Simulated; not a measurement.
# Cu2F4, r2SCAN: a self-consistent calculation at fixed positions

Program: an electronic-structure code (development build), plane waves with its own PAW datasets. The cell matches entry 9009094 of the Crystallography Open Database, at 1.007 times its volume per atom.

## Input

Lengths are in Å, energies in eV and positions fractional. Keys for the starting density, mixing and convergence are left out.

```yaml
crystal:
  lattice:
    - [4.60099689, 0.0, 0.0]
    - [0.0, 4.5508771, 0.0]
    - [-0.38654388, 0.0, 3.30543035]
  atoms:
    - { symbol: Cu, position: [0.0, 0.0, 0.0], spin: 1.0 }
    - { symbol: Cu, position: [0.5, 0.5, 0.5], spin: -1.0 }
    - { symbol: F, position: [0.3, 0.3, 0.044] }
    - { symbol: F, position: [0.2, 0.8, 0.456] }
    - { symbol: F, position: [0.7, 0.7, 0.956] }
    - { symbol: F, position: [0.8, 0.2, 0.544] }
kpoints:
  mp_grid: { grid: [4, 4, 5], shift: [0.0, 0.0, 0.0] }
magnetization:
  spin_polarized: true
scf:
  occupations: { method: fermi_dirac }
hamiltonian:
  pseudopotentials: { kind: paw }
  xc: r2scan
total_charge: 2
basis:
  ecutwfc: 500
```

## Result

- Free energy: -16510.0184 eV per cell, -2751.6697 eV per atom (its zero depends on the PAW datasets)
- Energy extrapolated to zero smearing: -16510.0082 eV per cell
- Valence electrons: 64
- k-points at the start of the run: 42
- Spin: collinear
- Total spin moment of the cell: about 0.0 μB

Electrons near each atom are the smooth valence density's integral over a sphere (radii in Å: Cu 1.40, F 0.96). The spheres may overlap, only waves up to 11 Å⁻¹ are summed, and the values aren't ionic charges. The spin moments are the program's own, from other spheres that don't overlap.

| Atom | Electrons | Spin moment, μB |
|---|---|---|
| Cu 1 | 18.27 | 1.23 |
| Cu 2 | 18.27 | -1.23 |
| F 3 | 6.59 | -0.10 |
| F 4 | 6.59 | 0.10 |
| F 5 | 6.59 | -0.10 |
| F 6 | 6.59 | 0.10 |

Long-wave Fourier components of the smooth valence density, as its integral over the cell times exp(-iG·r), in electrons:

| h k l | d, Å | Re | Im |
|---|---|---|---|
| 1 1 0 | 3.225 | 31.0 | 0.00 |
| 1 -1 0 | 3.225 | 31.0 | 0.00 |
| 1 0 -1 | 2.839 | 26.8 | 0.00 |
| 0 1 1 | 2.674 | 20.8 | 0.00 |
| 0 1 -1 | 2.674 | 20.8 | 0.00 |
| 1 0 1 | 2.542 | 15.2 | 0.00 |
| 1 1 -1 | 2.409 | -17.9 | 0.00 |
| 1 -1 -1 | 2.409 | 17.9 | 0.00 |
| 2 0 0 | 2.285 | 10.2 | 0.00 |
| 0 2 0 | 2.275 | 10.2 | 0.00 |
| 1 1 1 | 2.219 | -13.8 | 0.00 |
| 1 -1 1 | 2.219 | 13.8 | 0.00 |
| 2 1 0 | 2.042 | 8.98 | 0.00 |
| 2 -1 0 | 2.042 | -8.98 | 0.00 |

This state isn't known to be the ground state.
